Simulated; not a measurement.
# Cr2N2, PBE +U: a self-consistent calculation at fixed positions

Program: an electronic-structure code (development build), plane waves with its own PAW datasets. The cell is a known structure type with other elements put in, at an estimated volume. It was generated, and needn't be a real material.

## Input

Lengths are in Å, energies in eV and positions fractional. Keys for the starting density, mixing and convergence are left out.

```yaml
crystal:
  lattice:
    - [4.16082302, 2.08041151, 2.08041151]
    - [2.08041151, 4.16082302, 2.08041151]
    - [2.08041151, 2.08041151, 4.16082302]
  atoms:
    - { symbol: Cr, position: [0.0, 0.0, 0.0], spin: 3.0 }
    - { symbol: Cr, position: [0.5, 0.5, 0.5], spin: -3.0 }
    - { symbol: "N", position: [0.25, 0.25, 0.25] }
    - { symbol: "N", position: [0.75, 0.75, 0.75] }
kpoints:
  mp_grid: { grid: [7, 7, 7], shift: [0.5, 0.5, 0.5] }
magnetization:
  spin_polarized: true
scf:
  occupations: { method: fermi_dirac, width: 0.0195 }
hamiltonian:
  pseudopotentials: { kind: paw }
  xc: pbe
  hubbard:
    projectors: all-electron-ortho-atomic
    sites: [{ species: Cr, l: d, u_eff: 6.7 }]
basis:
  ecutwfc: 420
```

## Result

- Free energy: -7517.0667 eV per cell, -1879.2667 eV per atom (its zero depends on the PAW datasets)
- Energy extrapolated to zero smearing: -7517.0667 eV per cell
- Valence electrons: 38
- k-points at the start of the run: 44
- Spin: collinear
- Total spin moment of the cell: about 0.0 μB

Electrons near each atom are the smooth valence density's integral over a sphere (radii in Å: Cr 1.40, N 1.02). The spheres may overlap, only waves up to 11 Å⁻¹ are summed, and the values aren't ionic charges. The spin moments are the program's own, from other spheres that don't overlap.

| Atom | Electrons | Spin moment, μB |
|---|---|---|
| Cr 1 | 13.93 | 2.66 |
| Cr 2 | 13.93 | -2.66 |
| N 3 | 5.09 | 0.00 |
| N 4 | 5.09 | 0.00 |

Long-wave Fourier components of the smooth valence density, as its integral over the cell times exp(-iG·r), in electrons:

| h k l | d, Å | Re | Im |
|---|---|---|---|
| 1 0 1 | 2.402 | 10.2 | 0.00 |
| 2 2 2 | 2.402 | 10.2 | 0.00 |
| 0 1 1 | 2.402 | 10.2 | 0.00 |
| 1 1 0 | 2.402 | 10.2 | 0.00 |
| 1 1 2 | 2.080 | 18.3 | 0.00 |
| 2 1 1 | 2.080 | 18.3 | 0.00 |
| 1 2 1 | 2.080 | 18.3 | 0.00 |
| 0 1 -1 | 1.471 | 10.6 | 0.00 |
| 1 0 -1 | 1.471 | 10.6 | 0.00 |
| 2 3 3 | 1.471 | 10.7 | 0.00 |
| 3 2 3 | 1.471 | 10.7 | 0.00 |
| 1 -1 0 | 1.471 | 10.6 | 0.00 |
| 3 3 2 | 1.471 | 10.7 | 0.00 |
| 0 0 2 | 1.254 | 5.21 | 0.00 |

This state isn't known to be the ground state.
